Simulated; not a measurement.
# Li5O6Re, RPBE: a self-consistent calculation at fixed positions

Program: an electronic-structure code (development build), plane waves with its own PAW datasets. The cell is a slab in vacuum. It was generated, and needn't be a real material.

## Input

Lengths are in Å, energies in eV and positions fractional. Keys for the starting density, mixing and convergence are left out.

```yaml
crystal:
  lattice:
    - [4.871921, 0.0, 0.0]
    - [0.764557, -4.794329, 0.0]
    - [0.0, 0.0, 20.58965903]
  atoms:
    - { symbol: Li, position: [0.08, 0.751805, 0.44450518] }
    - { symbol: Li, position: [0.208068, 0.747971, 0.58717141] }
    - { symbol: Li, position: [0.601857, 0.542851, 0.47346884] }
    - { symbol: Li, position: [0.692328, 0.967265, 0.55421815] }
    - { symbol: O, position: [0.310906, 0.399647, 0.43376397] }
    - { symbol: O, position: [0.921132, 0.579054, 0.52990313] }
    - { symbol: O, position: [0.038954, 0.149959, 0.58563848] }
    - { symbol: O, position: [0.315682, 0.938672, 0.50213328] }
    - { symbol: O, position: [0.857597, 0.151706, 0.47484602] }
    - { symbol: O, position: [0.451001, 0.357283, 0.56254719] }
    - { symbol: Li, position: [0.511459, 0.029096, 0.4128286] }
    - { symbol: Re, position: [0.157544, 0.25408, 0.51695154] }
kpoints:
  mp_grid: { grid: [4, 4, 1], shift: [0.5, 0.5, 0.0] }
magnetization:
  spin_polarized: true
scf:
  occupations: { method: fermi_dirac }
hamiltonian:
  pseudopotentials: { kind: paw }
  xc: rpbe
efield:
  axis: 3
  dipole_correction: true
basis:
  ecutwfc: 420
```

## Result

- Free energy: -15325.3915 eV per cell, -1277.1160 eV per atom (its zero depends on the PAW datasets)
- Energy extrapolated to zero smearing: -15325.3915 eV per cell
- Valence electrons: 66
- k-points at the start of the run: 8
- Spin: collinear, with every site's spin moment under 0.01 μB

Electrons near each atom are the smooth valence density's integral over a sphere (radii in Å: Li 1.40, O 0.95, Re 1.40). The spheres may overlap, only waves up to 11 Å⁻¹ are summed, and the values aren't ionic charges.

| Atom | Electrons |
|---|---|
| Li 1 | 3.43 |
| Li 2 | 3.10 |
| Li 3 | 3.58 |
| Li 4 | 3.17 |
| O 5 | 5.72 |
| O 6 | 5.84 |
| O 7 | 5.99 |
| O 8 | 6.08 |
| O 9 | 5.81 |
| O 10 | 5.76 |
| Li 11 | 2.86 |
| Re 12 | 16.65 |

Long-wave Fourier components of the smooth valence density, as the integral over the cell of the density times exp(-iG·r), in electrons:

| h k l | d, Å | Re | Im |
|---|---|---|---|
| 0 0 1 | 20.590 | -62.1 | 4.30 |
| 0 0 2 | 10.295 | 51.4 | -7.54 |
| 0 0 3 | 6.863 | -36.6 | 9.03 |
| 0 0 4 | 5.147 | 21.3 | -8.65 |
| 1 0 0 | 4.811 | 8.01 | -15.3 |
| 0 1 0 | 4.794 | 0.39 | -18.2 |
| 1 0 1 | 4.685 | -7.04 | 17.5 |
| 1 0 -1 | 4.685 | -8.46 | 10.8 |
| 0 1 1 | 4.669 | 1.58 | 17.8 |
| 0 1 -1 | 4.669 | -2.14 | 16.2 |
| 1 0 2 | 4.359 | 5.82 | -16.8 |
| 1 0 -2 | 4.359 | 8.33 | -5.62 |
| 0 1 2 | 4.346 | -3.21 | -15.1 |
| 0 1 -2 | 4.346 | 3.31 | -12.7 |

This state isn't known to be the ground state.
